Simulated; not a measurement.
# Mn2Br6Cs2, PBE: a self-consistent calculation at fixed positions

Program: an electronic-structure code (development build), plane waves with its own PAW datasets. The cell is disordered. It was generated, and needn't be a real material.

## Input

Lengths are in Å, energies in eV and positions fractional. Keys for the starting density, mixing and convergence are left out.

```yaml
crystal:
  lattice:
    - [8.196152, 0.521539, 1.242659]
    - [0.148358, 6.820452, 1.331444]
    - [-0.112006, -0.467686, 6.526396]
  atoms:
    - { symbol: Mn, position: [0.756302, 0.170709, 0.226267] }
    - { symbol: Mn, position: [0.942254, 0.655779, 0.888885] }
    - { symbol: Br, position: [0.07705, 0.201303, 0.968488] }
    - { symbol: Br, position: [0.101302, 0.409897, 0.561274] }
    - { symbol: Br, position: [0.294642, 0.109742, 0.305866] }
    - { symbol: Br, position: [0.723394, 0.58289, 0.586022] }
    - { symbol: Br, position: [0.997951, 0.02642, 0.617285] }
    - { symbol: Br, position: [0.017823, 0.842356, 0.246246] }
    - { symbol: Cs, position: [0.510727, 0.142914, 0.758376] }
    - { symbol: Cs, position: [0.435828, 0.604259, 0.199211] }
kpoints:
  mp_grid: { grid: [3, 3, 3], shift: [0.5, 0.5, 0.5] }
magnetization:
  spin_polarized: false
scf:
  occupations: { method: fermi_dirac }
  lower_state_search: "off"
hamiltonian:
  pseudopotentials: { kind: paw }
  xc: pbe
basis:
  ecutwfc: 420
```

## Result

- Free energy: -35833.1642 eV per cell, -3583.3164 eV per atom (its zero depends on the PAW datasets)
- Energy extrapolated to zero smearing: -35832.6678 eV per cell
- Valence electrons: 90
- k-points at the start of the run: 14
- Spin: not polarised

Electrons near each atom are the smooth valence density's integral over a sphere (radii in Å: Mn 1.40, Br 1.40, Cs 1.40). The spheres may overlap, only waves up to 11 Å⁻¹ are summed, and the values aren't ionic charges.

| Atom | Electrons |
|---|---|
| Mn 1 | 13.69 |
| Mn 2 | 13.65 |
| Br 3 | 5.96 |
| Br 4 | 5.99 |
| Br 5 | 6.03 |
| Br 6 | 6.00 |
| Br 7 | 5.97 |
| Br 8 | 5.96 |
| Cs 9 | 6.68 |
| Cs 10 | 6.68 |

Long-wave Fourier components of the smooth valence density, as the integral over the cell of the density times exp(-iG·r), in electrons:

| h k l | d, Å | Re | Im |
|---|---|---|---|
| 1 0 0 | 8.199 | 19.7 | 9.53 |
| 0 1 0 | 6.867 | 2.97 | -7.56 |
| 0 0 1 | 6.452 | 3.81 | -5.42 |
| 1 1 0 | 5.537 | -0.56 | 7.15 |
| 1 0 1 | 5.383 | 6.05 | 10.8 |
| 1 -1 0 | 5.029 | -0.49 | -9.25 |
| 0 1 1 | 4.978 | -9.10 | -4.90 |
| 1 0 -1 | 4.807 | 4.61 | -5.64 |
| 1 1 1 | 4.594 | -1.67 | -17.7 |
| 0 1 -1 | 4.468 | 6.55 | 13.9 |
| 2 0 0 | 4.099 | 9.39 | 4.14 |
| 1 -1 -1 | 3.982 | -16.9 | -7.98 |
| 1 -1 1 | 3.951 | 7.69 | -0.21 |
| 1 1 -1 | 3.896 | -1.97 | 28.5 |

This state isn't known to be the ground state. Spin polarisation was switched off, and a magnetic state may lie much lower.
